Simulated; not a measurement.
# Sr2MnO4, PBE +U: a self-consistent calculation at fixed positions

Program: an electronic-structure code (development build), plane waves with its own PAW datasets. The cell is strained, with displaced atoms. It was generated, and needn't be a real material.

## Input

Lengths are in Å, energies in eV and positions fractional. Keys for the starting density, mixing and convergence are left out.

```yaml
crystal:
  lattice:
    - [-0.011565, 3.706404, 1.7e-05]
    - [3.714299, -0.011565, -0.033408]
    - [1.906486, 1.847391, -6.136136]
  atoms:
    - { symbol: Sr, position: [0.355978, 0.346267, 0.271623] }
    - { symbol: Sr, position: [0.638181, 0.67405, 0.692881] }
    - { symbol: Mn, position: [0.005126, 0.984613, 0.993772] }
    - { symbol: O, position: [0.462572, 0.994486, 0.014743] }
    - { symbol: O, position: [0.984609, 0.490143, 0.000754] }
    - { symbol: O, position: [0.151805, 0.150246, 0.679153] }
    - { symbol: O, position: [0.820817, 0.857514, 0.328693] }
kpoints:
  mp_grid: { grid: [5, 5, 3], shift: [0.5, 0.0, 0.5] }
magnetization:
  spin_polarized: true
scf:
  occupations: { method: fermi_dirac, width: 0.0107 }
hamiltonian:
  pseudopotentials: { kind: paw }
  xc: pbe
  hubbard:
    projectors: all-electron-ortho-atomic
    sites: [{ species: Mn, l: d, u_eff: 5.6 }]
basis:
  ecutwfc: 420
```

## Result

- Free energy: -13259.6899 eV per cell, -1894.2414 eV per atom (its zero depends on the PAW datasets)
- Energy extrapolated to zero smearing: -13259.6899 eV per cell
- Valence electrons: 59
- k-points at the start of the run: 38
- Spin: collinear
- Total spin moment of the cell: about 3.0 μB

Electrons near each atom are the smooth valence density's integral over a sphere (radii in Å: Sr 1.40, Mn 1.40, O 0.95). The spheres may overlap, only waves up to 11 Å⁻¹ are summed, and the values aren't ionic charges. The spin moments are the program's own, from other spheres that don't overlap.

| Atom | Electrons | Spin moment, μB |
|---|---|---|
| Sr 1 | 8.27 | 0.00 |
| Sr 2 | 8.25 | 0.00 |
| Mn 3 | 16.04 | 2.59 |
| O 4 | 5.84 | -0.02 |
| O 5 | 5.83 | -0.01 |
| O 6 | 5.68 | -0.06 |
| O 7 | 5.68 | -0.08 |

Eigenvalues of the Hubbard occupation matrices (spin up; spin down):

- Mn 3 3d: 0.49 0.59 0.99 0.99 1.00; 0.12 0.12 0.14 0.29 0.30

Long-wave Fourier components of the smooth valence density, as its integral over the cell times exp(-iG·r), in electrons:

| h k l | d, Å | Re | Im |
|---|---|---|---|
| 0 0 1 | 6.119 | 15.6 | -0.37 |
| 0 1 1 | 3.572 | 7.38 | 0.34 |
| 1 0 1 | 3.547 | 9.84 | -0.72 |
| 1 0 0 | 3.547 | 9.12 | -0.74 |
| 0 1 0 | 3.536 | 11.3 | 1.17 |
| 0 0 2 | 3.059 | 5.54 | -1.65 |
| 0 1 2 | 2.771 | 8.04 | 2.62 |
| 1 0 2 | 2.743 | 8.54 | 2.13 |
| 1 0 -1 | 2.743 | 8.82 | -3.30 |
| 0 1 -1 | 2.722 | 8.92 | -0.58 |
| 1 -1 0 | 2.632 | 17.0 | -0.66 |
| 1 1 1 | 2.615 | 17.1 | 0.41 |
| 1 -1 -1 | 2.429 | -3.82 | -3.32 |
| 1 1 2 | 2.416 | -3.94 | 0.12 |

This state isn't known to be the ground state.
